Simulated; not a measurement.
# Sn, PBE: a self-consistent calculation at fixed positions

Program: an electronic-structure code (development build), plane waves with its own PAW datasets. The system is an isolated atom, molecule or cluster in a periodic box.

## Input

Lengths are in Å, energies in eV and positions fractional. Keys for the starting density, mixing and convergence are left out.

```yaml
crystal:
  lattice:
    - [5.848675, 0.0, 0.0]
    - [0.0, 6.931093, 0.0]
    - [0.0, 0.0, 9.028816]
  atoms:
    - { symbol: Sn, position: [0.696032, 0.215625, 0.648066] }
kpoints:
  mp_grid: { grid: [1, 1, 1], shift: [0.0, 0.0, 0.0] }
magnetization:
  spin_polarized: false
scf:
  occupations: { method: fermi_dirac }
  lower_state_search: "off"
hamiltonian:
  pseudopotentials: { kind: paw }
  xc: pbe
basis:
  ecutwfc: 420
```

## Result

- Free energy: -6020.6649 eV per cell, -6020.6649 eV per atom (its zero depends on the PAW datasets)
- Energy extrapolated to zero smearing: -6020.4897 eV per cell
- Valence electrons: 14
- k-points at the start of the run: 1
- Spin: not polarised

Electrons near each atom are the smooth valence density's integral over a sphere (radii in Å: Sn 1.40). The spheres may overlap, only waves up to 11 Å⁻¹ are summed, and the values aren't ionic charges.

| Atom | Electrons |
|---|---|
| Sn 1 | 11.96 |

Long-wave Fourier components of the smooth valence density, as its integral over the cell times exp(-iG·r), in electrons:

| h k l | d, Å | Re | Im |
|---|---|---|---|
| 0 0 1 | 9.029 | -7.68 | 10.3 |
| 0 1 0 | 6.931 | 2.63 | -12.0 |
| 1 0 0 | 5.849 | -3.95 | 11.2 |
| 0 1 1 | 5.498 | 7.47 | 8.61 |
| 0 1 -1 | 5.498 | -10.4 | 4.70 |
| 1 0 1 | 4.909 | -6.17 | -9.18 |
| 1 0 -1 | 4.909 | 10.6 | -3.28 |
| 0 0 2 | 4.514 | -2.97 | -9.94 |
| 1 1 0 | 4.470 | 9.03 | 5.60 |
| 1 -1 0 | 4.470 | -10.5 | -1.30 |
| 1 1 1 | 4.006 | -9.29 | 3.66 |
| 1 1 -1 | 4.006 | -0.85 | -9.95 |
| 1 -1 1 | 4.006 | 6.91 | -7.21 |
| 1 -1 -1 | 4.006 | 4.94 | 8.68 |

This state isn't known to be the ground state.
